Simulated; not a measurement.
# NaLi5Sn4, r2SCAN: a self-consistent calculation at fixed positions

Program: an electronic-structure code (development build), plane waves with its own PAW datasets. The cell is disordered. It was generated, and needn't be a real material.

## Input

Lengths are in Å, energies in eV and positions fractional. Keys for the starting density, mixing and convergence are left out.

```yaml
crystal:
  lattice:
    - [5.855792, 0.102804, 2.061174]
    - [-0.814227, 5.864971, -0.702682]
    - [-0.239107, -0.376325, 6.575364]
  atoms:
    - { symbol: Na, position: [0.308903, 0.725069, 0.192323] }
    - { symbol: Li, position: [0.659245, 0.035911, 0.897311] }
    - { symbol: Li, position: [0.663682, 0.461826, 0.757844] }
    - { symbol: Sn, position: [0.025744, 0.810932, 0.663738] }
    - { symbol: Sn, position: [0.950697, 0.331587, 0.106619] }
    - { symbol: Li, position: [0.816309, 0.754727, 0.09774] }
    - { symbol: Sn, position: [0.138747, 0.37937, 0.668993] }
    - { symbol: Li, position: [0.442034, 0.063309, 0.602305] }
    - { symbol: Sn, position: [0.337051, 0.237419, 0.228732] }
    - { symbol: Li, position: [0.889018, 0.071801, 0.429076] }
kpoints:
  mp_grid: { grid: [3, 3, 3], shift: [0.5, 0.0, 0.0] }
magnetization:
  spin_polarized: false
scf:
  occupations: { method: fermi_dirac }
  lower_state_search: "off"
hamiltonian:
  pseudopotentials: { kind: paw }
  xc: r2scan
basis:
  ecutwfc: 500
```

## Result

- Free energy: -26668.7804 eV per cell, -2666.8780 eV per atom (its zero depends on the PAW datasets)
- Energy extrapolated to zero smearing: -26668.7158 eV per cell
- Valence electrons: 80
- k-points at the start of the run: 14
- Spin: not polarised

Electrons near each atom are the smooth valence density's integral over a sphere (radii in Å: Na 1.40, Li 1.40, Sn 1.40). The spheres may overlap, only waves up to 11 Å⁻¹ are summed, and the values aren't ionic charges.

| Atom | Electrons |
|---|---|
| Na 1 | 8.35 |
| Li 2 | 2.73 |
| Li 3 | 2.53 |
| Sn 4 | 12.32 |
| Sn 5 | 12.24 |
| Li 6 | 2.57 |
| Sn 7 | 12.34 |
| Li 8 | 2.61 |
| Sn 9 | 12.27 |
| Li 10 | 2.77 |

Long-wave Fourier components of the smooth valence density, as its integral over the cell times exp(-iG·r), in electrons:

| h k l | d, Å | Re | Im |
|---|---|---|---|
| 0 0 1 | 6.241 | 1.72 | -3.11 |
| 1 0 0 | 5.896 | 19.7 | -17.9 |
| 0 1 0 | 5.843 | -5.66 | -12.1 |
| 1 0 1 | 5.041 | -8.86 | 19.8 |
| 0 1 -1 | 4.575 | 4.89 | -4.40 |
| 1 -1 0 | 4.394 | -2.31 | 4.00 |
| 1 -1 1 | 4.257 | -3.86 | 8.30 |
| 0 1 1 | 4.011 | -12.7 | -4.59 |
| 1 1 0 | 3.943 | -9.62 | 4.92 |
| 1 0 -1 | 3.792 | 3.09 | -5.70 |
| 1 1 1 | 3.490 | -9.90 | -10.9 |
| 1 1 -1 | 3.196 | 8.81 | -7.91 |
| 1 -1 -1 | 3.166 | -10.1 | 2.80 |
| 1 0 2 | 3.142 | -9.49 | 0.30 |

This state isn't known to be the ground state.
